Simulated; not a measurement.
# Mg4Ni4Ge4, a composed functional: a self-consistent calculation at fixed positions

Program: an electronic-structure code (development build), plane waves with its own PAW datasets. The cell is disordered. It was generated, and needn't be a real material.

## Input

Lengths are in Å, energies in eV and positions fractional. Keys for the starting density, mixing and convergence are left out.

```yaml
crystal:
  lattice:
    - [5.12256, -1.162137, -0.472792]
    - [-0.467058, 6.580311, 0.223899]
    - [-0.715854, -0.682796, 5.947281]
  atoms:
    - { symbol: Mg, position: [0.466696, 0.574989, 0.678729] }
    - { symbol: Mg, position: [0.085159, 0.590862, 0.916699] }
    - { symbol: Mg, position: [0.6432, 0.478162, 0.10052] }
    - { symbol: Mg, position: [0.200465, 0.228882, 0.80863] }
    - { symbol: Ni, position: [0.687387, 0.050273, 0.240211] }
    - { symbol: Ni, position: [0.06615, 0.371656, 0.28837] }
    - { symbol: Ni, position: [0.7672, 0.333608, 0.571542] }
    - { symbol: Ni, position: [0.40942, 0.710663, 0.299754] }
    - { symbol: Ge, position: [0.129107, 0.031552, 0.156806] }
    - { symbol: Ge, position: [0.882923, 0.875146, 0.773002] }
    - { symbol: Ge, position: [0.988446, 0.694412, 0.453528] }
    - { symbol: Ge, position: [0.376682, 0.016287, 0.534015] }
kpoints:
  mp_grid: { grid: [4, 3, 3], shift: [0.5, 0.5, 0.5] }
magnetization:
  spin_polarized: false
scf:
  occupations: { method: gaussian, width: 0.0256 }
  lower_state_search: "off"
hamiltonian:
  pseudopotentials: { kind: paw }
  xc: { exchange: rpbe, correlation: none }
basis:
  ecutwfc: 420
```

## Result

- Free energy: -47917.9066 eV per cell, -3993.1589 eV per atom (its zero depends on the PAW datasets)
- Energy extrapolated to zero smearing: -47917.9055 eV per cell
- Valence electrons: 168
- k-points at the start of the run: 18
- Spin: not polarised

Electrons near each atom are the smooth valence density's integral over a sphere (radii in Å: Mg 1.40, Ni 1.38, Ge 1.40). The spheres may overlap, only waves up to 11 Å⁻¹ are summed, and the values aren't ionic charges.

| Atom | Electrons |
|---|---|
| Mg 1 | 9.31 |
| Mg 2 | 9.26 |
| Mg 3 | 9.16 |
| Mg 4 | 9.34 |
| Ni 5 | 17.52 |
| Ni 6 | 17.72 |
| Ni 7 | 17.60 |
| Ni 8 | 17.78 |
| Ge 9 | 13.15 |
| Ge 10 | 13.24 |
| Ge 11 | 13.25 |
| Ge 12 | 13.22 |

Long-wave Fourier components of the smooth valence density, as its integral over the cell times exp(-iG·r), in electrons:

| h k l | d, Å | Re | Im |
|---|---|---|---|
| 0 1 0 | 6.260 | -1.95 | 0.21 |
| 0 0 1 | 5.881 | -24.2 | -24.8 |
| 1 0 0 | 4.934 | 13.5 | 0.09 |
| 1 -1 0 | 4.636 | -14.0 | 7.36 |
| 0 1 -1 | 4.597 | 3.46 | 5.15 |
| 1 0 -1 | 4.241 | 12.1 | -9.78 |
| 0 1 1 | 4.031 | 2.09 | -6.77 |
| 1 -1 -1 | 3.831 | 1.36 | -16.7 |
| 1 -1 1 | 3.476 | 51.2 | 27.3 |
| 1 0 1 | 3.442 | 3.03 | -2.03 |
| 1 1 0 | 3.397 | 3.92 | -8.58 |
| 1 1 -1 | 3.260 | 11.8 | 8.17 |
| 0 2 0 | 3.130 | 10.1 | -3.52 |
| 1 -2 0 | 3.115 | 9.17 | -14.9 |

This state isn't known to be the ground state.
